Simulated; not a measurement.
# B2Au3Cd, a composed functional: a self-consistent calculation at fixed positions

Program: an electronic-structure code (development build), plane waves with its own PAW datasets. The cell is a known structure type with other elements put in, at an estimated volume, with no exact symmetry. It was generated, and needn't be a real material.

## Input

Lengths are in Å, energies in eV and positions fractional. Keys for the starting density, mixing and convergence are left out.

```yaml
crystal:
  lattice:
    - [6.03500302, -0.04064256, 0.08018684]
    - [-3.0526988, 5.17485362, 0.04879703]
    - [0.04503975, 0.05765327, 3.33166272]
  atoms:
    - { symbol: B, position: [0.384996, 0.677888, 0.963303] }
    - { symbol: B, position: [0.726838, 0.320343, 0.922406] }
    - { symbol: Au, position: [0.48459, 0.019847, 0.493936] }
    - { symbol: Au, position: [0.492907, 0.500255, 0.522629] }
    - { symbol: Au, position: [0.020746, 0.552643, 0.538263] }
    - { symbol: Cd, position: [0.027074, 0.97019, 0.001324] }
kpoints:
  mp_grid: { grid: [4, 4, 5], shift: [0.5, 0.5, 0.0] }
magnetization:
  spin_polarized: false
scf:
  occupations: { method: gaussian, width: 0.011 }
  lower_state_search: "off"
hamiltonian:
  pseudopotentials: { kind: paw }
  xc: { exchange: { pbe: 0.32, rpbe: 0.68 }, correlation: lyp }
basis:
  ecutwfc: 420
```

## Result

- Free energy: -47998.9492 eV per cell, -7999.8249 eV per atom (its zero depends on the PAW datasets)
- Energy extrapolated to zero smearing: -47998.9490 eV per cell
- Valence electrons: 83
- k-points at the start of the run: 40
- Spin: not polarised

Electrons near each atom are the smooth valence density's integral over a sphere (radii in Å: B 1.15, Au 1.40, Cd 1.40). The spheres may overlap, only waves up to 11 Å⁻¹ are summed, and the values aren't ionic charges.

| Atom | Electrons |
|---|---|
| B 1 | 2.61 |
| B 2 | 2.71 |
| Au 3 | 17.94 |
| Au 4 | 17.91 |
| Au 5 | 18.02 |
| Cd 6 | 18.61 |

Long-wave Fourier components of the smooth valence density, as its integral over the cell times exp(-iG·r), in electrons:

| h k l | d, Å | Re | Im |
|---|---|---|---|
| 1 -1 0 | 5.239 | -1.62 | -11.0 |
| 1 0 0 | 5.174 | -1.06 | -6.48 |
| 0 1 0 | 5.152 | -0.25 | 6.38 |
| 0 0 1 | 3.329 | -20.5 | 5.41 |
| 2 -1 0 | 3.017 | 1.34 | -6.82 |
| 1 -2 0 | 3.003 | 1.25 | -6.60 |
| 1 1 0 | 2.967 | 5.30 | 5.31 |
| 1 0 1 | 2.853 | 23.1 | 2.10 |
| 0 1 1 | 2.842 | 21.3 | -4.67 |
| 1 -1 1 | 2.817 | 21.6 | -1.24 |
| 1 -1 -1 | 2.802 | 20.7 | 1.32 |
| 0 1 -1 | 2.753 | 22.0 | 5.27 |
| 1 0 -1 | 2.749 | 22.4 | -0.10 |
| 2 -2 0 | 2.619 | 37.5 | 1.83 |

This state isn't known to be the ground state.
